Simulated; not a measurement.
# Cu2Yb2As4, r2SCAN: a self-consistent calculation at fixed positions

Program: an electronic-structure code (development build), plane waves with its own PAW datasets. The cell is strained, with displaced atoms. It was generated, and needn't be a real material.

## Input

Lengths are in Å, energies in eV and positions fractional. Keys for the starting density, mixing and convergence are left out.

```yaml
crystal:
  lattice:
    - [3.905059, -0.011124, 0.025951]
    - [-0.011124, 3.902547, 0.006802]
    - [0.065809, 0.017249, 9.838918]
  atoms:
    - { symbol: Cu, position: [0.747806, 0.256454, 0.508527] }
    - { symbol: Cu, position: [0.221832, 0.763313, 0.499939] }
    - { symbol: Yb, position: [0.269911, 0.281722, 0.236495] }
    - { symbol: Yb, position: [0.784238, 0.773842, 0.770291] }
    - { symbol: As, position: [0.756983, 0.223825, 0.008866] }
    - { symbol: As, position: [0.301249, 0.765976, 0.990741] }
    - { symbol: As, position: [0.77789, 0.799912, 0.339792] }
    - { symbol: As, position: [0.249934, 0.283004, 0.657665] }
kpoints:
  mp_grid: { grid: [5, 5, 2], shift: [0.0, 0.5, 0.0] }
magnetization:
  spin_polarized: false
scf:
  occupations: { method: fermi_dirac }
  lower_state_search: standard
hamiltonian:
  pseudopotentials: { kind: paw }
  xc: r2scan
basis:
  ecutwfc: 500
```

## Result

- Free energy: -60338.6593 eV per cell, -7542.3324 eV per atom (its zero depends on the PAW datasets)
- Energy extrapolated to zero smearing: -60338.5240 eV per cell
- Valence electrons: 146
- k-points at the start of the run: 26
- Spin: not polarised

Electrons near each atom are the smooth valence density's integral over a sphere (radii in Å: Cu 1.40, Yb 1.40, As 1.40). The spheres may overlap, only waves up to 11 Å⁻¹ are summed, and the values aren't ionic charges.

| Atom | Electrons |
|---|---|
| Cu 1 | 18.70 |
| Cu 2 | 18.71 |
| Yb 3 | 22.03 |
| Yb 4 | 22.07 |
| As 5 | 14.09 |
| As 6 | 14.09 |
| As 7 | 14.30 |
| As 8 | 14.34 |

Long-wave Fourier components of the smooth valence density, as the integral over the cell of the density times exp(-iG·r), in electrons:

| h k l | d, Å | Re | Im |
|---|---|---|---|
| 0 0 1 | 9.838 | -18.9 | 0.79 |
| 0 0 2 | 4.919 | 8.90 | -0.21 |
| 1 0 0 | 3.905 | 3.17 | 0.38 |
| 0 1 0 | 3.902 | 4.06 | -0.09 |
| 1 0 1 | 3.646 | -22.6 | 5.53 |
| 0 1 1 | 3.632 | -15.8 | 2.50 |
| 0 1 -1 | 3.623 | 19.3 | -0.10 |
| 1 0 -1 | 3.613 | 9.82 | -2.88 |
| 0 0 3 | 3.279 | 1.01 | 3.70 |
| 1 0 2 | 3.078 | -24.1 | 3.42 |
| 0 1 2 | 3.062 | -25.1 | 6.10 |
| 0 1 -2 | 3.052 | 32.3 | -5.86 |
| 1 0 -2 | 3.039 | 18.9 | -1.45 |
| 1 -1 0 | 2.768 | 3.67 | 3.13 |

This state isn't known to be the ground state.
